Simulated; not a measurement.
# Yb2Co4, a composed functional: a self-consistent calculation at fixed positions

Program: an electronic-structure code (development build), plane waves with its own PAW datasets. The cell is a known structure type with other elements put in, at an estimated volume. It was generated, and needn't be a real material.

## Input

Lengths are in Å, energies in eV and positions fractional. Keys for the starting density, mixing and convergence are left out.

```yaml
crystal:
  lattice:
    - [0.0, 3.603972, 3.603972]
    - [3.603972, 0.0, 3.603972]
    - [3.603972, 3.603972, 0.0]
  atoms:
    - { symbol: Yb, position: [0.0, 0.0, 0.0] }
    - { symbol: Yb, position: [0.25, 0.25, 0.25] }
    - { symbol: Co, position: [0.625, 0.625, 0.625] }
    - { symbol: Co, position: [0.125, 0.625, 0.625] }
    - { symbol: Co, position: [0.625, 0.625, 0.125] }
    - { symbol: Co, position: [0.625, 0.125, 0.625] }
kpoints:
  mp_grid: { grid: [3, 3, 3], shift: [0, 0, 0] }
magnetization:
  spin_polarized: false
scf:
  occupations: { method: fermi_dirac, width: 0.0231 }
hamiltonian:
  pseudopotentials: { kind: paw }
  xc:
    exchange: pbe
    correlation: pbe
    exx: { coeff: 0.469, omega: 0.302 }
basis:
  ecutwfc: 420
```

## Result

The hybrid ran on the mesh above. Its free energy and density were then corrected to a 4×4×4 mesh, by adding the change that a PBE run showed between the two meshes.

- Free energy: -48070.6145 eV per cell, -8011.7691 eV per atom (its zero depends on the PAW datasets)
- Valence electrons: 116
- Spin: not polarised

Electrons near each atom are the smooth valence density's integral over a sphere (radii in Å: Yb 1.40, Co 1.39). The spheres may overlap, only waves up to 11 Å⁻¹ are summed, and the values aren't ionic charges.

| Atom | Electrons |
|---|---|
| Yb 1 | 22.30 |
| Yb 2 | 22.30 |
| Co 3 | 16.73 |
| Co 4 | 16.67 |
| Co 5 | 16.75 |
| Co 6 | 16.75 |

Long-wave Fourier components of the smooth valence density, as its integral over the cell times exp(-iG·r), in electrons:

| h k l | d, Å | Re | Im |
|---|---|---|---|
| 0 0 1 | 4.162 | -1.07 | 1.07 |
| 0 1 0 | 4.162 | -1.07 | 1.07 |
| 1 0 0 | 4.162 | -1.19 | 1.19 |
| 1 1 1 | 4.162 | -1.10 | -1.10 |
| 1 0 1 | 3.604 | 0.00 | -0.06 |
| 1 1 0 | 3.604 | 0.00 | -0.06 |
| 0 1 -1 | 2.548 | 29.7 | 0.00 |
| 1 0 -1 | 2.548 | 29.8 | 0.00 |
| 1 1 2 | 2.548 | 29.8 | 0.00 |
| 1 2 1 | 2.548 | 29.8 | 0.00 |
| 1 -1 0 | 2.548 | 29.8 | 0.00 |
| 2 1 1 | 2.548 | 29.8 | 0.00 |
| 0 1 2 | 2.173 | 27.9 | 27.9 |
| 0 2 1 | 2.173 | 27.9 | 27.9 |

This state isn't known to be the ground state.
